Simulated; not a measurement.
# SeCa, PBE: a self-consistent calculation at fixed positions

Program: an electronic-structure code (development build), plane waves with its own PAW datasets. The cell is a known structure type with other elements put in, at an estimated volume. It was generated, and needn't be a real material.

## Input

Lengths are in Å, energies in eV and positions fractional. Keys for the starting density, mixing and convergence are left out.

```yaml
crystal:
  lattice:
    - [0.0, 2.853564, 2.853564]
    - [2.853564, 0.0, 2.853564]
    - [2.853564, 2.853564, 0.0]
  atoms:
    - { symbol: Se, position: [0.5, 0.5, 0.5], spin: 0.5 }
    - { symbol: Ca, position: [0.0, 0.0, 0.0], spin: 0.5 }
kpoints:
  mp_grid: { grid: [6, 6, 6], shift: [0.0, 0.0, 0.0] }
magnetization:
  spin_polarized: true
scf:
  occupations: { method: fermi_dirac, width: 0.0245 }
hamiltonian:
  pseudopotentials: { kind: paw }
  xc: pbe
basis:
  ecutwfc: 420
total_charge: -1.0
```

## Result

- Free energy: -7278.5852 eV per cell, -3639.2926 eV per atom (its zero depends on the PAW datasets)
- Energy extrapolated to zero smearing: -7278.5847 eV per cell
- Valence electrons: 27
- k-points at the start of the run: 16
- Spin: collinear, with every site's spin moment under 0.01 μB

Electrons near each atom are the smooth valence density's integral over a sphere (radii in Å: Se 1.40, Ca 1.40). The spheres may overlap, only waves up to 11 Å⁻¹ are summed, and the values aren't ionic charges.

| Atom | Electrons |
|---|---|
| Se 1 | 15.39 |
| Ca 2 | 8.80 |

Long-wave Fourier components of the smooth valence density, as its integral over the cell times exp(-iG·r), in electrons:

| h k l | d, Å | Re | Im |
|---|---|---|---|
| 0 0 1 | 3.295 | -5.49 | 0.00 |
| 0 1 0 | 3.295 | -5.49 | 0.00 |
| 1 0 0 | 3.295 | -5.49 | 0.00 |
| 1 1 1 | 3.295 | -5.49 | 0.00 |
| 0 1 1 | 2.854 | 16.0 | 0.00 |
| 1 0 1 | 2.854 | 16.0 | 0.00 |
| 1 1 0 | 2.854 | 16.0 | 0.00 |
| 0 1 -1 | 2.018 | 11.5 | 0.00 |
| 1 0 -1 | 2.018 | 11.5 | 0.00 |
| 1 1 2 | 2.018 | 11.5 | 0.00 |
| 1 -1 0 | 2.018 | 11.5 | 0.00 |
| 1 2 1 | 2.018 | 11.5 | 0.00 |
| 2 1 1 | 2.018 | 11.5 | 0.00 |
| 0 1 2 | 1.721 | -3.80 | 0.00 |

This state isn't known to be the ground state.
